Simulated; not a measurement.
# Cm2Si4, PBE: a self-consistent calculation at fixed positions

Program: an electronic-structure code (development build), plane waves with its own PAW datasets. The cell matches entry 1536282 of the Crystallography Open Database, at 1.030 times its volume per atom.

## Input

Lengths are in Å, energies in eV and positions fractional. Keys for the starting density, mixing and convergence are left out.

```yaml
crystal:
  lattice:
    - [0.0, 4.002867, 0.0]
    - [4.002867, 0.0, 0.0]
    - [2.001434, 2.001434, -6.929011]
  atoms:
    - { symbol: Cm, position: [0.0, 0.0, 0.0] }
    - { symbol: Cm, position: [0.75, 0.25, 0.5] }
    - { symbol: Si, position: [0.417, 0.417, 0.166] }
    - { symbol: Si, position: [0.167, 0.667, 0.666] }
    - { symbol: Si, position: [0.333, 0.833, 0.334] }
    - { symbol: Si, position: [0.583, 0.583, 0.834] }
kpoints:
  mp_grid: { grid: [5, 5, 3], shift: [0.0, 0.0, 0.0] }
magnetization:
  spin_polarized: false
scf:
  occupations: { method: fermi_dirac }
  lower_state_search: "off"
hamiltonian:
  pseudopotentials: { kind: paw }
  xc: pbe
basis:
  ecutwfc: 420
```

## Result

- Free energy: -34927.2957 eV per cell, -5821.2159 eV per atom (its zero depends on the PAW datasets)
- Energy extrapolated to zero smearing: -34926.7314 eV per cell
- Valence electrons: 52
- k-points at the start of the run: 24
- Spin: not polarised

Electrons near each atom are the smooth valence density's integral over a sphere (radii in Å: Cm 1.40, Si 1.40). The spheres may overlap, only waves up to 11 Å⁻¹ are summed, and the values aren't ionic charges.

| Atom | Electrons |
|---|---|
| Cm 1 | 15.54 |
| Cm 2 | 15.54 |
| Si 3 | 3.71 |
| Si 4 | 3.71 |
| Si 5 | 3.71 |
| Si 6 | 3.71 |

Long-wave Fourier components of the smooth valence density, as its integral over the cell times exp(-iG·r), in electrons:

| h k l | d, Å | Re | Im |
|---|---|---|---|
| 0 1 0 | 3.846 | 8.74 | -8.74 |
| 1 0 0 | 3.846 | 8.74 | 8.74 |
| 0 1 1 | 3.846 | 8.74 | 8.74 |
| 1 0 1 | 3.846 | 8.74 | -8.74 |
| 0 0 2 | 3.465 | 19.0 | 0.00 |
| 0 1 2 | 3.025 | 9.61 | -9.61 |
| 1 0 2 | 3.025 | 9.61 | 9.61 |
| 0 1 -1 | 3.025 | 9.61 | 9.61 |
| 1 0 -1 | 3.025 | 9.61 | -9.61 |
| 1 1 0 | 2.620 | 17.7 | 0.00 |
| 1 1 2 | 2.620 | 17.7 | 0.00 |
| 1 -1 1 | 2.620 | 17.7 | 0.00 |
| 1 -1 -1 | 2.620 | 17.7 | 0.00 |
| 0 1 3 | 2.279 | 7.25 | 7.25 |

This state isn't known to be the ground state.
